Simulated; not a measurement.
# InLa3, r2SCAN: a self-consistent calculation at fixed positions

Program: an electronic-structure code (development build), plane waves with its own PAW datasets. The cell is a known structure type with other elements put in, at an estimated volume. It was generated, and needn't be a real material.

## Input

Lengths are in Å, energies in eV and positions fractional. Keys for the starting density, mixing and convergence are left out.

```yaml
crystal:
  lattice:
    - [5.102441, 0.0, 0.0]
    - [0.0, 5.102441, 0.0]
    - [0.0, 0.0, 5.102441]
  atoms:
    - { symbol: In, position: [0.0, 0.0, 0.0] }
    - { symbol: La, position: [0.0, 0.5, 0.5] }
    - { symbol: La, position: [0.5, 0.0, 0.5] }
    - { symbol: La, position: [0.5, 0.5, 0.0] }
kpoints:
  mp_grid: { grid: [4, 4, 4], shift: [0.0, 0.0, 0.0] }
magnetization:
  spin_polarized: false
scf:
  occupations: { method: cold, width: 0.298 }
  lower_state_search: "off"
hamiltonian:
  pseudopotentials: { kind: paw }
  xc: r2scan
basis:
  ecutwfc: 500
```

## Result

- Free energy: -24407.3506 eV per cell, -6101.8376 eV per atom (its zero depends on the PAW datasets)
- Energy extrapolated to zero smearing: -24407.3235 eV per cell
- Valence electrons: 46
- k-points at the start of the run: 10
- Spin: not polarised

Electrons near each atom are the smooth valence density's integral over a sphere (radii in Å: In 1.40, La 1.40). The spheres may overlap, only waves up to 11 Å⁻¹ are summed, and the values aren't ionic charges.

| Atom | Electrons |
|---|---|
| In 1 | 11.48 |
| La 2 | 8.26 |
| La 3 | 8.26 |
| La 4 | 8.26 |

Long-wave Fourier components of the smooth valence density, as its integral over the cell times exp(-iG·r), in electrons:

| h k l | d, Å | Re | Im |
|---|---|---|---|
| 0 0 1 | 5.102 | 3.20 | 0.00 |
| 0 1 0 | 5.102 | 3.20 | 0.00 |
| 1 0 0 | 5.102 | 3.20 | 0.00 |
| 0 1 1 | 3.608 | 3.63 | 0.00 |
| 0 1 -1 | 3.608 | 3.63 | 0.00 |
| 1 0 1 | 3.608 | 3.63 | 0.00 |
| 1 0 -1 | 3.608 | 3.63 | 0.00 |
| 1 1 0 | 3.608 | 3.63 | 0.00 |
| 1 -1 0 | 3.608 | 3.63 | 0.00 |
| 1 1 1 | 2.946 | 18.8 | 0.00 |
| 1 1 -1 | 2.946 | 18.8 | 0.00 |
| 1 -1 1 | 2.946 | 18.8 | 0.00 |
| 1 -1 -1 | 2.946 | 18.8 | 0.00 |
| 0 0 2 | 2.551 | 15.0 | 0.00 |

This state isn't known to be the ground state.
